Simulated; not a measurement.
# Se8Sr4Ge2, PBE: a self-consistent calculation at fixed positions

Program: an electronic-structure code (development build), plane waves with its own PAW datasets. The cell is disordered. It was generated, and needn't be a real material.

## Input

Lengths are in Å, energies in eV and positions fractional. Keys for the starting density, mixing and convergence are left out.

```yaml
crystal:
  lattice:
    - [7.923083, -0.60093, -1.257052]
    - [-0.157366, 7.404835, 0.403565]
    - [-1.364471, 0.342557, 7.280341]
  atoms:
    - { symbol: Se, position: [0.237823, 0.703851, 0.37669] }
    - { symbol: Se, position: [0.028249, 0.487951, 0.547063] }
    - { symbol: Se, position: [0.788897, 0.329908, 0.255967] }
    - { symbol: Se, position: [0.513055, 0.526077, 0.060739] }
    - { symbol: Sr, position: [0.642785, 0.915737, 0.345601] }
    - { symbol: Sr, position: [0.006549, 0.039535, 0.146489] }
    - { symbol: Se, position: [0.835176, 0.221167, 0.706323] }
    - { symbol: Se, position: [0.169952, 0.175848, 0.625484] }
    - { symbol: Ge, position: [0.417083, 0.284206, 0.337899] }
    - { symbol: Ge, position: [0.542385, 0.304039, 0.795154] }
    - { symbol: Se, position: [0.048132, 0.836219, 0.581531] }
    - { symbol: Se, position: [0.342936, 0.109981, 0.004293] }
    - { symbol: Sr, position: [0.090932, 0.523663, 0.984645] }
    - { symbol: Sr, position: [0.488615, 0.869585, 0.761973] }
kpoints:
  mp_grid: { grid: [3, 3, 3], shift: [0.5, 0.5, 0.5] }
magnetization:
  spin_polarized: false
scf:
  occupations: { method: fermi_dirac }
  lower_state_search: "off"
hamiltonian:
  pseudopotentials: { kind: paw }
  xc: pbe
basis:
  ecutwfc: 420
```

## Result

- Free energy: -66525.7376 eV per cell, -4751.8384 eV per atom (its zero depends on the PAW datasets)
- Energy extrapolated to zero smearing: -66525.5854 eV per cell
- Valence electrons: 196
- k-points at the start of the run: 14
- Spin: not polarised

Electrons near each atom are the smooth valence density's integral over a sphere (radii in Å: Se 1.40, Sr 1.40, Ge 1.40). The spheres may overlap, only waves up to 11 Å⁻¹ are summed, and the values aren't ionic charges.

| Atom | Electrons |
|---|---|
| Se 1 | 14.95 |
| Se 2 | 14.95 |
| Se 3 | 14.90 |
| Se 4 | 14.92 |
| Sr 5 | 8.00 |
| Sr 6 | 8.01 |
| Se 7 | 14.89 |
| Se 8 | 14.91 |
| Ge 9 | 12.51 |
| Ge 10 | 12.55 |
| Se 11 | 14.99 |
| Se 12 | 14.98 |
| Sr 13 | 8.00 |
| Sr 14 | 8.02 |

Long-wave Fourier components of the smooth valence density, as the integral over the cell of the density times exp(-iG·r), in electrons:

| h k l | d, Å | Re | Im |
|---|---|---|---|
| 1 0 0 | 7.550 | 3.39 | -21.1 |
| 0 1 0 | 7.358 | -6.65 | -37.6 |
| 0 0 1 | 6.960 | -18.0 | 2.16 |
| 1 0 -1 | 6.251 | -40.1 | -5.78 |
| 1 -1 0 | 5.475 | -15.8 | -18.0 |
| 0 1 1 | 5.251 | 8.45 | 0.95 |
| 1 -1 -1 | 5.092 | 20.4 | -5.97 |
| 1 1 0 | 5.085 | 18.9 | 3.51 |
| 0 1 -1 | 4.881 | -13.9 | -23.5 |
| 1 1 -1 | 4.492 | -4.20 | -1.45 |
| 1 0 1 | 4.438 | -36.2 | 19.0 |
| 2 0 -1 | 3.904 | -4.47 | -3.43 |
| 1 1 1 | 3.805 | 6.43 | -20.7 |
| 1 -1 1 | 3.795 | 19.8 | -7.06 |

This state isn't known to be the ground state.
